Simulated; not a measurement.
# As4S4I4, PBE: a self-consistent calculation at fixed positions

Program: an electronic-structure code (development build), plane waves with its own PAW datasets. The cell is disordered. It was generated, and needn't be a real material.

## Input

Lengths are in Å, energies in eV and positions fractional. Keys for the starting density, mixing and convergence are left out.

```yaml
crystal:
  lattice:
    - [6.667391, -0.425941, 0.071969]
    - [-0.649114, 6.519006, 0.658005]
    - [-0.262445, -0.829274, 7.416601]
  atoms:
    - { symbol: As, position: [0.140981, 0.781936, 0.406712] }
    - { symbol: As, position: [0.898504, 0.468778, 0.17466] }
    - { symbol: As, position: [0.119355, 0.114338, 0.149591] }
    - { symbol: As, position: [0.785887, 0.922723, 0.913212] }
    - { symbol: S, position: [0.441129, 0.484623, 0.447879] }
    - { symbol: S, position: [0.462347, 0.897763, 0.163384] }
    - { symbol: S, position: [0.552108, 0.222373, 0.706535] }
    - { symbol: S, position: [0.111641, 0.164732, 0.72243] }
    - { symbol: I, position: [0.460243, 0.456634, 0.036482] }
    - { symbol: I, position: [0.907308, 0.542336, 0.71898] }
    - { symbol: I, position: [0.718994, 0.896252, 0.496373] }
    - { symbol: I, position: [0.342295, 0.80807, 0.778893] }
kpoints:
  mp_grid: { grid: [3, 3, 3], shift: [0.0, 0.0, 0.5] }
magnetization:
  spin_polarized: false
scf:
  occupations: { method: fermi_dirac }
  lower_state_search: "off"
hamiltonian:
  pseudopotentials: { kind: paw }
  xc: pbe
basis:
  ecutwfc: 420
```

## Result

- Free energy: -53075.0448 eV per cell, -4422.9204 eV per atom (its zero depends on the PAW datasets)
- Energy extrapolated to zero smearing: -53074.8665 eV per cell
- Valence electrons: 152
- k-points at the start of the run: 14
- Spin: not polarised

Electrons near each atom are the smooth valence density's integral over a sphere (radii in Å: As 1.40, S 1.32, I 1.40). The spheres may overlap, only waves up to 11 Å⁻¹ are summed, and the values aren't ionic charges.

| Atom | Electrons |
|---|---|
| As 1 | 13.55 |
| As 2 | 13.52 |
| As 3 | 13.53 |
| As 4 | 13.54 |
| S 5 | 4.92 |
| S 6 | 5.01 |
| S 7 | 4.95 |
| S 8 | 4.95 |
| I 9 | 14.91 |
| I 10 | 14.94 |
| I 11 | 14.94 |
| I 12 | 14.96 |

Long-wave Fourier components of the smooth valence density, as its integral over the cell times exp(-iG·r), in electrons:

| h k l | d, Å | Re | Im |
|---|---|---|---|
| 0 0 1 | 7.466 | 9.56 | 6.35 |
| 1 0 0 | 6.594 | 8.78 | 3.57 |
| 0 1 0 | 6.499 | 2.42 | 24.0 |
| 1 -1 0 | 5.052 | 1.08 | -0.80 |
| 1 0 -1 | 4.989 | 2.81 | 6.03 |
| 0 1 -1 | 4.927 | 4.38 | -21.5 |
| 1 0 1 | 4.897 | -14.2 | -10.3 |
| 0 1 1 | 4.877 | -19.1 | -14.1 |
| 1 1 0 | 4.296 | -1.52 | -4.42 |
| 1 -1 -1 | 4.197 | 19.6 | 15.4 |
| 1 -1 1 | 4.171 | 11.3 | -7.47 |
| 1 1 -1 | 3.755 | 10.9 | -5.09 |
| 0 0 2 | 3.733 | -5.02 | -8.36 |
| 1 1 1 | 3.694 | -1.73 | -18.3 |

This state isn't known to be the ground state.
